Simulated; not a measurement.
# ReO6Sr2Zn, r2SCAN: a self-consistent calculation at fixed positions

Program: an electronic-structure code (development build), plane waves with its own PAW datasets. The cell is strained, with displaced atoms. It was generated, and needn't be a real material.

## Input

Lengths are in Å, energies in eV and positions fractional. Keys for the starting density, mixing and convergence are left out.

```yaml
crystal:
  lattice:
    - [-0.016825, 5.602803, 0.008176]
    - [5.591212, -0.016825, 0.008355]
    - [2.781199, 2.787122, -3.972775]
  atoms:
    - { symbol: Re, position: [0.498894, 0.517998, 0.985398] }
    - { symbol: O, position: [0.248098, 0.24757, 0.523567] }
    - { symbol: O, position: [0.759264, 0.752907, 0.530662] }
    - { symbol: O, position: [0.19125, 0.25588, 0.023177] }
    - { symbol: O, position: [0.317249, 0.804149, 0.95295] }
    - { symbol: O, position: [0.807706, 0.704076, 0.977018] }
    - { symbol: O, position: [0.709062, 0.246484, 0.986733] }
    - { symbol: Sr, position: [0.747288, 0.260077, 0.505349] }
    - { symbol: Sr, position: [0.236476, 0.759554, 0.507504] }
    - { symbol: Zn, position: [0.976083, 0.981402, 0.017717] }
kpoints:
  mp_grid: { grid: [4, 4, 5], shift: [0.0, 0.0, 0.0] }
magnetization:
  spin_polarized: false
scf:
  occupations: { method: gaussian, width: 0.2565 }
  lower_state_search: "off"
hamiltonian:
  pseudopotentials: { kind: paw }
  xc: r2scan
basis:
  ecutwfc: 500
```

## Result

- Free energy: -24735.0855 eV per cell, -2473.5085 eV per atom (its zero depends on the PAW datasets)
- Energy extrapolated to zero smearing: -24735.0001 eV per cell
- Valence electrons: 83
- k-points at the start of the run: 42
- Spin: not polarised

Electrons near each atom are the smooth valence density's integral over a sphere (radii in Å: Re 1.40, O 0.95, Sr 1.40, Zn 1.40). The spheres may overlap, only waves up to 11 Å⁻¹ are summed, and the values aren't ionic charges.

| Atom | Electrons |
|---|---|
| Re 1 | 14.41 |
| O 2 | 5.68 |
| O 3 | 5.83 |
| O 4 | 5.68 |
| O 5 | 5.77 |
| O 6 | 5.77 |
| O 7 | 5.76 |
| Sr 8 | 8.06 |
| Sr 9 | 8.06 |
| Zn 10 | 11.89 |

Long-wave Fourier components of the smooth valence density, as its integral over the cell times exp(-iG·r), in electrons:

| h k l | d, Å | Re | Im |
|---|---|---|---|
| 1 0 0 | 4.588 | 0.01 | 1.67 |
| 0 1 0 | 4.582 | -0.69 | 1.71 |
| 1 0 1 | 4.576 | -2.05 | -0.74 |
| 0 1 1 | 4.569 | -3.95 | 0.01 |
| 0 0 1 | 3.981 | 17.5 | 4.07 |
| 1 -1 0 | 3.970 | 16.5 | -1.96 |
| 1 1 1 | 3.946 | 16.5 | -1.86 |
| 1 -1 1 | 2.811 | 15.0 | -0.06 |
| 1 -1 -1 | 2.811 | 13.7 | 1.52 |
| 1 1 0 | 2.808 | 14.0 | -1.40 |
| 2 0 1 | 2.801 | 17.8 | 0.79 |
| 1 1 2 | 2.797 | 15.4 | 3.30 |
| 0 2 1 | 2.796 | 16.5 | -3.74 |
| 1 0 -1 | 2.401 | 1.25 | 3.36 |

This state isn't known to be the ground state.
